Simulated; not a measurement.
# Zr8Se5Ge2O6, r2SCAN: a self-consistent calculation at fixed positions

Program: an electronic-structure code (development build), plane waves with its own PAW datasets. The cell is a stack of two films. It was generated, and needn't be a real material.

## Input

Lengths are in Å, energies in eV and positions fractional. Keys for the starting density, mixing and convergence are left out.

```yaml
crystal:
  lattice:
    - [3.91644, -0.011802, -0.025878]
    - [-0.023357, 7.476125, 0.029483]
    - [-0.092414, 0.053201, 13.805996]
  atoms:
    - { symbol: Zr, position: [0.459645, 0.826436, 0.081848] }
    - { symbol: Zr, position: [0.951745, 0.304637, 0.22928] }
    - { symbol: Se, position: [0.484685, 0.195398, 0.080357] }
    - { symbol: Se, position: [0.953452, 0.935384, 0.238277] }
    - { symbol: Ge, position: [0.952336, 0.563504, 0.074865] }
    - { symbol: Ge, position: [0.490932, 0.552742, 0.236619] }
    - { symbol: Zr, position: [0.894954, 0.098749, 0.434454] }
    - { symbol: Zr, position: [0.388614, 0.103986, 0.655903] }
    - { symbol: Zr, position: [0.876541, 0.104206, 0.867101] }
    - { symbol: Zr, position: [0.381444, 0.522567, 0.513756] }
    - { symbol: Zr, position: [0.896497, 0.517555, 0.723165] }
    - { symbol: Zr, position: [0.397508, 0.522621, 0.939532] }
    - { symbol: Se, position: [0.421689, 0.805527, 0.370007] }
    - { symbol: Se, position: [0.886547, 0.799813, 0.583343] }
    - { symbol: Se, position: [0.391789, 0.802246, 0.795693] }
    - { symbol: O, position: [0.893194, 0.443184, 0.438782] }
    - { symbol: O, position: [0.361337, 0.439403, 0.651599] }
    - { symbol: O, position: [0.898079, 0.454138, 0.865804] }
    - { symbol: O, position: [0.39824, 0.170345, 0.507554] }
    - { symbol: O, position: [0.90411, 0.159749, 0.724141] }
    - { symbol: O, position: [0.395585, 0.154128, 0.94172] }
kpoints:
  mp_grid: { grid: [5, 3, 2], shift: [0.0, 0.5, 0.5] }
magnetization:
  spin_polarized: false
scf:
  occupations: { method: fermi_dirac, width: 0.0685 }
  lower_state_search: "off"
hamiltonian:
  pseudopotentials: { kind: paw }
  xc: r2scan
basis:
  ecutwfc: 500
```

## Result

- Free energy: -72984.0522 eV per cell, -3475.4311 eV per atom (its zero depends on the PAW datasets)
- Energy extrapolated to zero smearing: -72983.9243 eV per cell
- Valence electrons: 240
- k-points at the start of the run: 15
- Spin: not polarised

Electrons near each atom are the smooth valence density's integral over a sphere (radii in Å: Zr 1.40, Se 1.40, Ge 1.40, O 0.95). The spheres may overlap, only waves up to 11 Å⁻¹ are summed, and the values aren't ionic charges.

| Atom | Electrons |
|---|---|
| Zr 1 | 9.91 |
| Zr 2 | 9.96 |
| Se 3 | 15.22 |
| Se 4 | 15.04 |
| Ge 5 | 13.15 |
| Ge 6 | 12.91 |
| Zr 7 | 9.76 |
| Zr 8 | 9.93 |
| Zr 9 | 9.91 |
| Zr 10 | 9.88 |
| Zr 11 | 10.00 |
| Zr 12 | 9.98 |
| Se 13 | 15.05 |
| Se 14 | 15.10 |
| Se 15 | 15.08 |
| O 16 | 5.57 |
| O 17 | 5.78 |
| O 18 | 5.75 |
| O 19 | 5.71 |
| O 20 | 5.76 |
| O 21 | 5.69 |

Long-wave Fourier components of the smooth valence density, as its integral over the cell times exp(-iG·r), in electrons:

| h k l | d, Å | Re | Im |
|---|---|---|---|
| 0 0 1 | 13.805 | 1.69 | -3.55 |
| 0 1 0 | 7.476 | -2.95 | 8.12 |
| 0 0 2 | 6.902 | -6.45 | -12.9 |
| 0 1 1 | 6.595 | -4.32 | -11.4 |
| 0 1 -1 | 6.553 | -13.3 | -8.76 |
| 0 1 2 | 5.091 | -10.7 | -3.21 |
| 0 1 -2 | 5.052 | -3.04 | -16.9 |
| 0 0 3 | 4.602 | -9.67 | -3.59 |
| 0 1 3 | 3.932 | 1.00 | -0.52 |
| 1 0 0 | 3.916 | -11.5 | -1.12 |
| 0 1 -3 | 3.905 | 0.71 | 4.95 |
| 1 0 -1 | 3.781 | -14.0 | -2.99 |
| 1 0 1 | 3.754 | -5.02 | -0.12 |
| 0 2 0 | 3.738 | 7.89 | -10.6 |

This state isn't known to be the ground state.
